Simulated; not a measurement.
# ThSb, PBE: a self-consistent calculation at fixed positions

Program: an electronic-structure code (development build), plane waves with its own PAW datasets. The cell is a known structure type with other elements put in, at an estimated volume. It was generated, and needn't be a real material.

## Input

Lengths are in Å, energies in eV and positions fractional. Keys for the starting density, mixing and convergence are left out.

```yaml
crystal:
  lattice:
    - [0.0, 3.191572, 3.191572]
    - [3.191572, 0.0, 3.191572]
    - [3.191572, 3.191572, 0.0]
  atoms:
    - { symbol: Th, position: [0.0, 0.0, 0.0] }
    - { symbol: Sb, position: [0.5, 0.5, 0.5] }
kpoints:
  mp_grid: { grid: [5, 5, 5], shift: [0.0, 0.0, 0.0] }
magnetization:
  spin_polarized: false
scf:
  occupations: { method: fermi_dirac }
  lower_state_search: "off"
hamiltonian:
  pseudopotentials: { kind: paw }
  xc: pbe
basis:
  ecutwfc: 420
```

## Result

- Free energy: -19720.0205 eV per cell, -9860.0103 eV per atom (its zero depends on the PAW datasets)
- Energy extrapolated to zero smearing: -19719.9977 eV per cell
- Valence electrons: 27
- k-points at the start of the run: 10
- Spin: not polarised

Electrons near each atom are the smooth valence density's integral over a sphere (radii in Å: Th 1.40, Sb 1.40). The spheres may overlap, only waves up to 11 Å⁻¹ are summed, and the values aren't ionic charges.

| Atom | Electrons |
|---|---|
| Th 1 | 8.49 |
| Sb 2 | 13.34 |

Long-wave Fourier components of the smooth valence density, as its integral over the cell times exp(-iG·r), in electrons:

| h k l | d, Å | Re | Im |
|---|---|---|---|
| 1 1 1 | 3.685 | -5.03 | 0.00 |
| 0 0 1 | 3.685 | -5.03 | 0.00 |
| 0 1 0 | 3.685 | -5.03 | 0.00 |
| 1 0 0 | 3.685 | -5.03 | 0.00 |
| 0 1 1 | 3.192 | 13.6 | 0.00 |
| 1 0 1 | 3.192 | 13.6 | 0.00 |
| 1 1 0 | 3.192 | 13.6 | 0.00 |
| 1 1 2 | 2.257 | 8.49 | 0.00 |
| 1 2 1 | 2.257 | 8.49 | 0.00 |
| 1 -1 0 | 2.257 | 8.49 | 0.00 |
| 2 1 1 | 2.257 | 8.49 | 0.00 |
| 0 1 -1 | 2.257 | 8.49 | 0.00 |
| 1 0 -1 | 2.257 | 8.49 | 0.00 |
| 0 2 1 | 1.925 | -4.63 | 0.00 |

This state isn't known to be the ground state.
